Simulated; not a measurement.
# Al4Ge4Os4, a composed functional: a self-consistent calculation at fixed positions

Program: an electronic-structure code (development build), plane waves with its own PAW datasets. The cell is a known structure type with other elements put in, at an estimated volume. It was generated, and needn't be a real material.

## Input

Lengths are in Å, energies in eV and positions fractional. Keys for the starting density, mixing and convergence are left out.

```yaml
crystal:
  lattice:
    - [6.424415, 0.0, 0.0]
    - [0.0, 3.754863, 0.0]
    - [0.0, 0.0, 7.44805]
  atoms:
    - { symbol: Al, position: [0.1377, 0.25, 0.0574] }
    - { symbol: Al, position: [0.3623, 0.75, 0.5574] }
    - { symbol: Al, position: [0.6377, 0.25, 0.4426] }
    - { symbol: Al, position: [0.8623, 0.75, 0.9426] }
    - { symbol: Ge, position: [0.269, 0.25, 0.3756] }
    - { symbol: Ge, position: [0.231, 0.75, 0.8756] }
    - { symbol: Ge, position: [0.769, 0.25, 0.1244] }
    - { symbol: Ge, position: [0.731, 0.75, 0.6244] }
    - { symbol: Os, position: [0.0276, 0.25, 0.678] }
    - { symbol: Os, position: [0.4724, 0.75, 0.178] }
    - { symbol: Os, position: [0.5276, 0.25, 0.822] }
    - { symbol: Os, position: [0.9724, 0.75, 0.322] }
kpoints:
  mp_grid: { grid: [3, 5, 3], shift: [0.5, 0.0, 0.0] }
magnetization:
  spin_polarized: false
scf:
  occupations: { method: fermi_dirac, width: 0.0156 }
  lower_state_search: "off"
hamiltonian:
  pseudopotentials: { kind: paw }
  xc: { exchange: b88, correlation: lyp }
basis:
  ecutwfc: 420
```

## Result

- Free energy: -65011.9881 eV per cell, -5417.6657 eV per atom (its zero depends on the PAW datasets)
- Energy extrapolated to zero smearing: -65011.9845 eV per cell
- Valence electrons: 132
- k-points at the start of the run: 12
- Spin: not polarised

Electrons near each atom are the smooth valence density's integral over a sphere (radii in Å: Al 1.40, Ge 1.40, Os 1.40). The spheres may overlap, only waves up to 11 Å⁻¹ are summed, and the values aren't ionic charges.

| Atom | Electrons |
|---|---|
| Al 1 | 2.51 |
| Al 2 | 2.51 |
| Al 3 | 2.51 |
| Al 4 | 2.51 |
| Ge 5 | 13.56 |
| Ge 6 | 13.56 |
| Ge 7 | 13.56 |
| Ge 8 | 13.56 |
| Os 9 | 14.77 |
| Os 10 | 14.77 |
| Os 11 | 14.77 |
| Os 12 | 14.77 |

Long-wave Fourier components of the smooth valence density, as its integral over the cell times exp(-iG·r), in electrons:

| h k l | d, Å | Re | Im |
|---|---|---|---|
| 1 0 1 | 4.865 | -14.0 | 0.00 |
| 1 0 -1 | 4.865 | -14.0 | 0.00 |
| 0 0 2 | 3.724 | -23.8 | 0.00 |
| 0 1 1 | 3.353 | 6.36 | 0.00 |
| 0 1 -1 | 3.353 | -6.36 | 0.00 |
| 1 0 2 | 3.222 | 33.4 | 0.00 |
| 1 0 -2 | 3.222 | -33.4 | 0.00 |
| 2 0 0 | 3.212 | -2.61 | 0.00 |
| 1 1 1 | 2.972 | 28.7 | 0.00 |
| 1 1 -1 | 2.972 | 28.7 | 0.00 |
| 1 -1 1 | 2.972 | -28.7 | 0.00 |
| 1 -1 -1 | 2.972 | -28.7 | 0.00 |
| 2 0 1 | 2.950 | 16.8 | 0.00 |
| 2 0 -1 | 2.950 | -16.8 | 0.00 |

This state isn't known to be the ground state.
